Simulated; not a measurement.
# F4Mn2, revPBE0: a self-consistent calculation at fixed positions

Program: an electronic-structure code (development build), plane waves with its own PAW datasets. The cell is strained, with displaced atoms. It was generated, and needn't be a real material.

## Input

Lengths are in Å, energies in eV and positions fractional. Keys for the starting density, mixing and convergence are left out.

```yaml
crystal:
  lattice:
    - [4.911274, -0.038778, -0.022171]
    - [-0.038778, 4.595957, 0.185549]
    - [-0.015102, 0.126391, 3.329881]
  atoms:
    - { symbol: F, position: [0.335391, 0.304106, 0.065995] }
    - { symbol: F, position: [0.157207, 0.809885, 0.439528] }
    - { symbol: F, position: [0.713732, 0.688753, 0.962485] }
    - { symbol: F, position: [0.834014, 0.264197, 0.42894] }
    - { symbol: Mn, position: [0.047421, 0.994791, 0.041415], spin: 4.5 }
    - { symbol: Mn, position: [0.540548, 0.502387, 0.520161], spin: -4.5 }
kpoints:
  mp_grid: { grid: [4, 4, 5], shift: [0, 0, 0] }
magnetization:
  spin_polarized: true
scf:
  occupations: { method: fermi_dirac }
hamiltonian:
  pseudopotentials: { kind: paw }
  xc: revpbe0
basis:
  ecutwfc: 420
```

## Result

- Free energy: -11042.6973 eV per cell, -1840.4496 eV per atom (its zero depends on the PAW datasets)
- Energy extrapolated to zero smearing: -11042.6973 eV per cell
- Valence electrons: 58
- k-points at the start of the run: 42
- Spin: collinear
- Total spin moment of the cell: about 0.0 μB

Electrons near each atom are the smooth valence density's integral over a sphere (radii in Å: F 0.96, Mn 1.40). The spheres may overlap, only waves up to 11 Å⁻¹ are summed, and the values aren't ionic charges. The spin moments are the program's own, from other spheres that don't overlap.

| Atom | Electrons | Spin moment, μB |
|---|---|---|
| F 1 | 6.81 | -0.01 |
| F 2 | 6.96 | 0.09 |
| F 3 | 6.81 | -0.04 |
| F 4 | 6.82 | -0.02 |
| Mn 5 | 15.25 | 3.50 |
| Mn 6 | 14.44 | -3.95 |

Long-wave Fourier components of the smooth valence density, as its integral over the cell times exp(-iG·r), in electrons:

| h k l | d, Å | Re | Im |
|---|---|---|---|
| 1 0 0 | 4.911 | 1.95 | 0.46 |
| 0 1 0 | 4.585 | -2.79 | 0.02 |
| 1 -1 0 | 3.378 | 23.9 | -10.5 |
| 1 1 0 | 3.325 | 22.9 | -6.80 |
| 0 0 1 | 3.322 | 0.08 | -7.11 |
| 0 1 1 | 2.796 | 10.9 | -3.52 |
| 1 0 -1 | 2.762 | 13.6 | 0.61 |
| 1 0 1 | 2.741 | 5.99 | -9.46 |
| 0 1 -1 | 2.596 | 17.3 | 4.45 |
| 2 0 0 | 2.455 | 4.51 | -7.71 |
| 1 -1 -1 | 2.447 | 16.5 | -1.55 |
| 1 1 1 | 2.413 | -13.8 | -1.88 |
| 1 -1 1 | 2.297 | 13.2 | 0.54 |
| 0 2 0 | 2.293 | 2.57 | 3.98 |

This state isn't known to be the ground state.
